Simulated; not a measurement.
# BaSnAg2Se4, a composed functional: a self-consistent calculation at fixed positions

Program: an electronic-structure code (development build), plane waves with its own PAW datasets. The cell is a known structure type with other elements put in, at an estimated volume, with no exact symmetry. It was generated, and needn't be a real material.

## Input

Lengths are in Å, energies in eV and positions fractional. Keys for the starting density, mixing and convergence are left out.

```yaml
crystal:
  lattice:
    - [-3.60005085, 4.28433117, 3.57920938]
    - [3.80053475, -4.18073839, 3.66499681]
    - [3.57884461, 4.16211925, -3.45652662]
  atoms:
    - { symbol: Ba, position: [0.048538, 0.039881, 0.003749] }
    - { symbol: Sn, position: [0.443563, 0.011692, 0.548656] }
    - { symbol: Ag, position: [0.26819, 0.530472, 0.744335] }
    - { symbol: Ag, position: [0.775516, 0.533461, 0.2854] }
    - { symbol: Se, position: [0.518189, 0.351598, 0.51638] }
    - { symbol: Se, position: [0.880696, 0.990469, 0.504585] }
    - { symbol: Se, position: [0.571812, 0.987514, 0.835433] }
    - { symbol: Se, position: [0.139263, 0.618059, 0.173109] }
kpoints:
  mp_grid: { grid: [3, 4, 3], shift: [0.5, 0.5, 0.0] }
magnetization:
  spin_polarized: false
scf:
  occupations: { method: fermi_dirac }
  lower_state_search: "off"
hamiltonian:
  pseudopotentials: { kind: paw }
  xc: { exchange: r2scan, correlation: pbe }
basis:
  ecutwfc: 500
```

## Result

- Free energy: -49121.7570 eV per cell, -6140.2196 eV per atom (its zero depends on the PAW datasets)
- Energy extrapolated to zero smearing: -49121.7568 eV per cell
- Valence electrons: 126
- k-points at the start of the run: 18
- Spin: not polarised

Electrons near each atom are the smooth valence density's integral over a sphere (radii in Å: Ba 1.40, Sn 1.40, Ag 1.40, Se 1.40). The spheres may overlap, only waves up to 11 Å⁻¹ are summed, and the values aren't ionic charges.

| Atom | Electrons |
|---|---|
| Ba 1 | 7.35 |
| Sn 2 | 12.97 |
| Ag 3 | 17.90 |
| Ag 4 | 18.03 |
| Se 5 | 15.34 |
| Se 6 | 15.09 |
| Se 7 | 15.74 |
| Se 8 | 15.17 |

Long-wave Fourier components of the smooth valence density, as its integral over the cell times exp(-iG·r), in electrons:

| h k l | d, Å | Re | Im |
|---|---|---|---|
| 1 0 0 | 5.574 | -10.7 | 0.50 |
| 1 -1 0 | 5.570 | -12.2 | 0.75 |
| 0 0 1 | 5.536 | -22.9 | 5.08 |
| 0 1 -1 | 5.416 | -12.6 | -9.91 |
| 0 1 0 | 5.314 | -5.21 | 4.25 |
| 1 0 -1 | 5.024 | -1.07 | 13.2 |
| 1 -1 1 | 4.222 | -46.3 | 11.5 |
| 1 -1 -1 | 3.685 | 16.0 | 14.7 |
| 1 1 -1 | 3.617 | 11.0 | -4.72 |
| 1 0 1 | 3.333 | 27.0 | -34.5 |
| 1 -2 1 | 3.279 | 22.9 | -19.9 |
| 2 -1 0 | 3.272 | 34.0 | 24.9 |
| 0 1 -2 | 3.194 | 36.9 | -27.5 |
| 0 1 1 | 3.131 | 3.44 | 30.0 |

This state isn't known to be the ground state.
